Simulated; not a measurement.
# Ca4O7H8, a composed functional: a self-consistent calculation at fixed positions

Program: an electronic-structure code (development build), plane waves with its own PAW datasets. The cell is a crystal's, with a point defect. It was generated, and needn't be a real material.

## Input

Lengths are in Å, energies in eV and positions fractional. Keys for the starting density, mixing and convergence are left out.

```yaml
crystal:
  lattice:
    - [3.52629, 6.01806, 0.051655]
    - [-6.95983, -0.05356, -0.005086]
    - [0.003475, 0.038739, 4.790673]
  atoms:
    - { symbol: Ca, position: [0.999134, 0.994665, 0.999957] }
    - { symbol: Ca, position: [0.997939, 0.497481, 0.003812] }
    - { symbol: Ca, position: [0.497948, 0.994771, 0.994421] }
    - { symbol: Ca, position: [0.49629, 0.502083, 0.000183] }
    - { symbol: O, position: [0.33319, 0.168865, 0.74502] }
    - { symbol: O, position: [0.33797, 0.670047, 0.744361] }
    - { symbol: O, position: [0.83788, 0.166162, 0.746057] }
    - { symbol: O, position: [0.170808, 0.335835, 0.254391] }
    - { symbol: O, position: [0.16408, 0.8311, 0.251642] }
    - { symbol: O, position: [0.665036, 0.333044, 0.250812] }
    - { symbol: O, position: [0.663375, 0.833641, 0.250266] }
    - { symbol: H, position: [0.33201, 0.170163, 0.545365] }
    - { symbol: H, position: [0.336602, 0.663923, 0.543156] }
    - { symbol: H, position: [0.833525, 0.166804, 0.547185] }
    - { symbol: H, position: [0.838372, 0.669613, 0.547422] }
    - { symbol: H, position: [0.168244, 0.334075, 0.455928] }
    - { symbol: H, position: [0.16824, 0.831733, 0.448817] }
    - { symbol: H, position: [0.661423, 0.331247, 0.447545] }
    - { symbol: H, position: [0.663229, 0.832735, 0.452182] }
kpoints:
  mp_grid: { grid: [3, 3, 4], shift: [0.5, 0.5, 0.0] }
magnetization:
  spin_polarized: false
scf:
  occupations: { method: fermi_dirac }
  lower_state_search: "off"
hamiltonian:
  pseudopotentials: { kind: paw }
  xc: { exchange: r2scan, correlation: pbesol }
basis:
  ecutwfc: 500
```

## Result

- Free energy: -11435.2676 eV per cell, -601.8562 eV per atom (its zero depends on the PAW datasets)
- Energy extrapolated to zero smearing: -11435.2676 eV per cell
- Valence electrons: 90
- k-points at the start of the run: 19
- Spin: not polarised

Electrons near each atom are the smooth valence density's integral over a sphere (radii in Å: Ca 1.40, O 0.95, H 0.66). The spheres may overlap, only waves up to 11 Å⁻¹ are summed, and the values aren't ionic charges.

| Atom | Electrons |
|---|---|
| Ca 1 | 8.54 |
| Ca 2 | 8.55 |
| Ca 3 | 8.62 |
| Ca 4 | 8.57 |
| O 5 | 5.92 |
| O 6 | 5.92 |
| O 7 | 5.92 |
| O 8 | 5.91 |
| O 9 | 5.94 |
| O 10 | 5.93 |
| O 11 | 5.92 |
| H 12 | 1.09 |
| H 13 | 1.06 |
| H 14 | 1.09 |
| H 15 | 0.57 |
| H 16 | 1.06 |
| H 17 | 1.11 |
| H 18 | 1.12 |
| H 19 | 1.05 |

Long-wave Fourier components of the smooth valence density, as its integral over the cell times exp(-iG·r), in electrons:

| h k l | d, Å | Re | Im |
|---|---|---|---|
| 1 -1 0 | 6.058 | -2.49 | 5.18 |
| 1 0 0 | 5.990 | -3.01 | -5.04 |
| 0 1 0 | 5.978 | 2.68 | -4.13 |
| 0 0 1 | 4.790 | 23.6 | -5.46 |
| 1 -1 1 | 3.775 | -4.77 | -1.99 |
| 1 0 1 | 3.771 | 4.11 | -2.71 |
| 0 1 1 | 3.751 | 4.63 | 3.37 |
| 1 -1 -1 | 3.741 | 4.35 | 2.56 |
| 0 1 -1 | 3.725 | -4.21 | -2.76 |
| 1 0 -1 | 3.712 | -4.41 | 2.57 |
| 2 -1 0 | 3.487 | -4.65 | -1.06 |
| 1 -2 0 | 3.480 | 4.65 | 0.11 |
| 1 1 0 | 3.441 | 4.63 | -0.08 |
| 2 -2 0 | 3.029 | 3.98 | 3.58 |

This state isn't known to be the ground state.
